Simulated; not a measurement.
# Cl2Mn, a composed functional: a self-consistent calculation at fixed positions

Program: an electronic-structure code (development build), plane waves with its own PAW datasets. The cell is a known structure type with other elements put in, at an estimated volume. It was generated, and needn't be a real material.

## Input

Lengths are in Å, energies in eV and positions fractional. Keys for the starting density, mixing and convergence are left out.

```yaml
crystal:
  lattice:
    - [0.0, 3.29839128, 0.0]
    - [3.42332992, -1.64919514, 0.0]
    - [0.02574728, 1.64919514, -5.74022017]
  atoms:
    - { symbol: Cl, position: [0.5, 0.75, 0.75] }
    - { symbol: Cl, position: [0.5, 0.25, 0.25] }
    - { symbol: Mn, position: [0.0, 0.0, 0.0], spin: 4.5 }
kpoints:
  mp_grid: { grid: [6, 5, 3], shift: [0, 0, 0] }
magnetization:
  spin_polarized: true
scf:
  occupations: { method: fermi_dirac }
hamiltonian:
  pseudopotentials: { kind: paw }
  xc:
    exchange: pbe
    correlation: pbe
    exx: { coeff: 0.486, omega: 0.155 }
basis:
  ecutwfc: 420
```

## Result

- Free energy: -6064.7130 eV per cell, -2021.5710 eV per atom (its zero depends on the PAW datasets)
- Energy extrapolated to zero smearing: -6064.7130 eV per cell
- Valence electrons: 29
- k-points at the start of the run: 46
- Spin: collinear
- Total spin moment of the cell: about 5.0 μB

Electrons near each atom are the smooth valence density's integral over a sphere (radii in Å: Cl 1.28, Mn 1.40). The spheres may overlap, only waves up to 11 Å⁻¹ are summed, and the values aren't ionic charges. The spin moments are the program's own, from other spheres that don't overlap.

| Atom | Electrons | Spin moment, μB |
|---|---|---|
| Cl 1 | 6.36 | 0.08 |
| Cl 2 | 6.36 | 0.08 |
| Mn 3 | 14.10 | 4.42 |

Long-wave Fourier components of the smooth valence density, as the integral over the cell of the density times exp(-iG·r), in electrons:

| h k l | d, Å | Re | Im |
|---|---|---|---|
| 0 0 1 | 5.740 | 13.1 | 0.00 |
| 0 1 0 | 3.423 | 11.1 | 0.00 |
| 0 1 1 | 2.946 | 3.29 | 0.00 |
| 0 1 -1 | 2.934 | 17.1 | 0.00 |
| 1 0 1 | 2.878 | 9.97 | 0.00 |
| 1 -1 0 | 2.878 | 9.97 | 0.00 |
| 1 0 0 | 2.875 | 3.40 | 0.00 |
| 1 -1 1 | 2.875 | 3.40 | 0.00 |
| 0 0 2 | 2.870 | 3.46 | 0.00 |
| 1 0 2 | 2.349 | 13.2 | 0.00 |
| 1 -1 -1 | 2.349 | 13.2 | 0.00 |
| 1 -1 2 | 2.345 | 8.68 | 0.00 |
| 1 0 -1 | 2.345 | 8.68 | 0.00 |
| 0 1 2 | 2.204 | 8.11 | 0.00 |

This state isn't known to be the ground state.
